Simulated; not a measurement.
# O4S2Sc4, r2SCAN: a self-consistent calculation at fixed positions

Program: an electronic-structure code (development build), plane waves with its own PAW datasets. The cell is strained, with displaced atoms. It was generated, and needn't be a real material.

## Input

Lengths are in Å, energies in eV and positions fractional. Keys for the starting density, mixing and convergence are left out.

```yaml
crystal:
  lattice:
    - [1.729093, 2.986029, -0.002678]
    - [-1.647761, 2.939073, 0.022904]
    - [-0.090993, 0.041536, 12.113533]
  atoms:
    - { symbol: O, position: [0.333467, 0.330063, 0.065959] }
    - { symbol: O, position: [0.667128, 0.675024, 0.562544] }
    - { symbol: O, position: [0.321392, 0.351688, 0.430851] }
    - { symbol: O, position: [0.657508, 0.69854, 0.940295] }
    - { symbol: S, position: [0.990676, 0.993248, 0.247884] }
    - { symbol: S, position: [0.982492, 0.007191, 0.753573] }
    - { symbol: Sc, position: [0.341361, 0.329532, 0.892315] }
    - { symbol: Sc, position: [0.682694, 0.671726, 0.397995] }
    - { symbol: Sc, position: [0.324636, 0.331255, 0.60755] }
    - { symbol: Sc, position: [0.654935, 0.665409, 0.108008] }
kpoints:
  mp_grid: { grid: [6, 6, 2], shift: [0.0, 0.0, 0.0] }
magnetization:
  spin_polarized: false
scf:
  occupations: { method: fermi_dirac }
  lower_state_search: "off"
hamiltonian:
  pseudopotentials: { kind: paw }
  xc: r2scan
basis:
  ecutwfc: 500
```

## Result

- Free energy: -12670.0159 eV per cell, -1267.0016 eV per atom (its zero depends on the PAW datasets)
- Energy extrapolated to zero smearing: -12670.0159 eV per cell
- Valence electrons: 80
- k-points at the start of the run: 40
- Spin: not polarised

Electrons near each atom are the smooth valence density's integral over a sphere (radii in Å: O 0.95, S 1.32, Sc 1.40). The spheres may overlap, only waves up to 11 Å⁻¹ are summed, and the values aren't ionic charges.

| Atom | Electrons |
|---|---|
| O 1 | 5.87 |
| O 2 | 5.89 |
| O 3 | 5.88 |
| O 4 | 5.88 |
| S 5 | 5.61 |
| S 6 | 5.63 |
| Sc 7 | 10.23 |
| Sc 8 | 10.37 |
| Sc 9 | 10.13 |
| Sc 10 | 10.28 |

Long-wave Fourier components of the smooth valence density, as the integral over the cell of the density times exp(-iG·r), in electrons:

| h k l | d, Å | Re | Im |
|---|---|---|---|
| 0 0 1 | 12.112 | 0.07 | -0.21 |
| 0 0 2 | 6.056 | 14.1 | -0.07 |
| 0 0 3 | 4.037 | -0.68 | -0.75 |
| 0 0 4 | 3.028 | -17.9 | 0.68 |
| 1 0 0 | 2.968 | -16.1 | 0.21 |
| 1 1 0 | 2.962 | -17.5 | 1.07 |
| 0 1 0 | 2.898 | -15.2 | 0.70 |
| 1 0 -1 | 2.890 | -8.46 | -0.08 |
| 1 1 1 | 2.882 | -6.00 | -0.30 |
| 1 0 1 | 2.877 | 5.35 | -0.46 |
| 1 1 -1 | 2.872 | 7.76 | 0.15 |
| 0 1 1 | 2.829 | 8.15 | 0.34 |
| 0 1 -1 | 2.808 | -6.04 | -0.95 |
| 1 0 -2 | 2.676 | -12.5 | -0.29 |

This state isn't known to be the ground state.
